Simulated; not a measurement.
# Eu2Sb2Mn2F2, PBE: a self-consistent calculation at fixed positions

Program: an electronic-structure code (development build), plane waves with its own PAW datasets. The cell is a known structure type with other elements put in, then strained and with its atoms displaced. It was generated, and needn't be a real material.

## Input

Lengths are in Å, energies in eV and positions fractional. Keys for the starting density, mixing and convergence are left out.

```yaml
crystal:
  lattice:
    - [4.190854, 0.005765, -0.007736]
    - [0.005765, 4.155879, -0.057101]
    - [-0.017046, -0.125828, 9.16621]
  atoms:
    - { symbol: Eu, position: [0.543542, 0.057072, 0.355797] }
    - { symbol: Eu, position: [0.048396, 0.509418, 0.608552] }
    - { symbol: Sb, position: [0.958507, 0.527535, 0.153604] }
    - { symbol: Sb, position: [0.490629, 0.953499, 0.82696] }
    - { symbol: Mn, position: [0.015583, 0.065011, 0.007219] }
    - { symbol: Mn, position: [0.525013, 0.514303, 0.97159] }
    - { symbol: F, position: [0.421556, 0.525287, 0.468959] }
    - { symbol: F, position: [0.994957, 0.001639, 0.5363] }
kpoints:
  mp_grid: { grid: [4, 4, 2], shift: [0.0, 0.0, 0.5] }
magnetization:
  spin_polarized: false
scf:
  occupations: { method: fermi_dirac }
  lower_state_search: "off"
hamiltonian:
  pseudopotentials: { kind: paw }
  xc: pbe
basis:
  ecutwfc: 420
```

## Result

- Free energy: -39906.3823 eV per cell, -4988.2978 eV per atom (its zero depends on the PAW datasets)
- Energy extrapolated to zero smearing: -39905.4237 eV per cell
- Valence electrons: 108
- k-points at the start of the run: 16
- Spin: not polarised

Electrons near each atom are the smooth valence density's integral over a sphere (radii in Å: Eu 1.40, Sb 1.40, Mn 1.40, F 0.96). The spheres may overlap, only waves up to 11 Å⁻¹ are summed, and the values aren't ionic charges.

| Atom | Electrons |
|---|---|
| Eu 1 | 14.79 |
| Eu 2 | 15.03 |
| Sb 3 | 13.42 |
| Sb 4 | 13.41 |
| Mn 5 | 14.58 |
| Mn 6 | 14.68 |
| F 7 | 6.80 |
| F 8 | 6.77 |

Long-wave Fourier components of the smooth valence density, as its integral over the cell times exp(-iG·r), in electrons:

| h k l | d, Å | Re | Im |
|---|---|---|---|
| 0 0 1 | 9.164 | 7.91 | 0.56 |
| 0 0 2 | 4.582 | 24.6 | 1.45 |
| 1 0 0 | 4.191 | 0.41 | -0.11 |
| 0 1 0 | 4.155 | -1.97 | -1.31 |
| 0 1 -1 | 3.824 | 5.35 | -1.75 |
| 1 0 -1 | 3.816 | -7.77 | 7.61 |
| 1 0 1 | 3.806 | 5.29 | 3.00 |
| 0 1 1 | 3.745 | -4.73 | 1.51 |
| 0 1 -2 | 3.121 | -8.59 | -29.0 |
| 1 0 -2 | 3.098 | 10.0 | 39.7 |
| 1 0 2 | 3.087 | 4.93 | -46.6 |
| 0 0 3 | 3.054 | 6.42 | 5.80 |
| 0 1 2 | 3.037 | -4.12 | 21.0 |
| 1 1 0 | 2.954 | -4.15 | -0.46 |

This state isn't known to be the ground state.
